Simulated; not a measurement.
# BaYb2NiO5, PBE: a self-consistent calculation at fixed positions

Program: an electronic-structure code (development build), plane waves with its own PAW datasets. The cell is disordered. It was generated, and needn't be a real material.

## Input

Lengths are in Å, energies in eV and positions fractional. Keys for the starting density, mixing and convergence are left out.

```yaml
crystal:
  lattice:
    - [4.777914, -1.372435, 0.730755]
    - [3.53093, 4.315532, 0.07459]
    - [-0.184884, 0.996646, 4.837293]
  atoms:
    - { symbol: Ba, position: [0.808542, 0.33621, 0.721808] }
    - { symbol: Yb, position: [0.609275, 0.853161, 0.274599] }
    - { symbol: Yb, position: [0.160764, 0.636148, 0.953315] }
    - { symbol: Ni, position: [0.09176, 0.884301, 0.45022] }
    - { symbol: O, position: [0.14908, 0.037823, 0.081471] }
    - { symbol: O, position: [0.59577, 0.470817, 0.173822] }
    - { symbol: O, position: [0.666977, 0.788926, 0.820892] }
    - { symbol: O, position: [0.767408, 0.181035, 0.28571] }
    - { symbol: O, position: [0.531101, 0.072793, 0.649104] }
kpoints:
  mp_grid: { grid: [4, 4, 4], shift: [0.5, 0.0, 0.0] }
magnetization:
  spin_polarized: false
scf:
  occupations: { method: fermi_dirac }
  lower_state_search: "off"
hamiltonian:
  pseudopotentials: { kind: paw }
  xc: pbe
basis:
  ecutwfc: 420
```

## Result

- Free energy: -42211.4870 eV per cell, -4690.1652 eV per atom (its zero depends on the PAW datasets)
- Energy extrapolated to zero smearing: -42211.3221 eV per cell
- Valence electrons: 106
- k-points at the start of the run: 32
- Spin: not polarised

Electrons near each atom are the smooth valence density's integral over a sphere (radii in Å: Ba 1.40, Yb 1.40, Ni 1.38, O 0.95). The spheres may overlap, only waves up to 11 Å⁻¹ are summed, and the values aren't ionic charges.

| Atom | Electrons |
|---|---|
| Ba 1 | 7.61 |
| Yb 2 | 22.35 |
| Yb 3 | 22.21 |
| Ni 4 | 18.00 |
| O 5 | 5.63 |
| O 6 | 5.69 |
| O 7 | 5.63 |
| O 8 | 5.70 |
| O 9 | 5.56 |

Long-wave Fourier components of the smooth valence density, as its integral over the cell times exp(-iG·r), in electrons:

| h k l | d, Å | Re | Im |
|---|---|---|---|
| 0 1 0 | 5.081 | 16.1 | 32.7 |
| 0 0 1 | 4.890 | 4.93 | -16.2 |
| 1 0 0 | 4.621 | 2.21 | 2.29 |
| 1 1 0 | 4.370 | 8.36 | 8.27 |
| 0 1 1 | 3.791 | -14.5 | -10.6 |
| 1 1 1 | 3.455 | -12.1 | 8.28 |
| 1 0 -1 | 3.369 | -8.02 | -20.8 |
| 1 0 1 | 3.349 | 11.2 | -1.37 |
| 0 1 -1 | 3.305 | -31.3 | 19.5 |
| 1 1 -1 | 3.091 | 4.79 | 7.12 |
| 1 -1 0 | 2.902 | -13.3 | 3.23 |
| 1 2 0 | 2.718 | -17.2 | -17.4 |
| 1 -1 -1 | 2.590 | -16.2 | 18.8 |
| 0 2 0 | 2.540 | -2.28 | 8.96 |

This state isn't known to be the ground state.
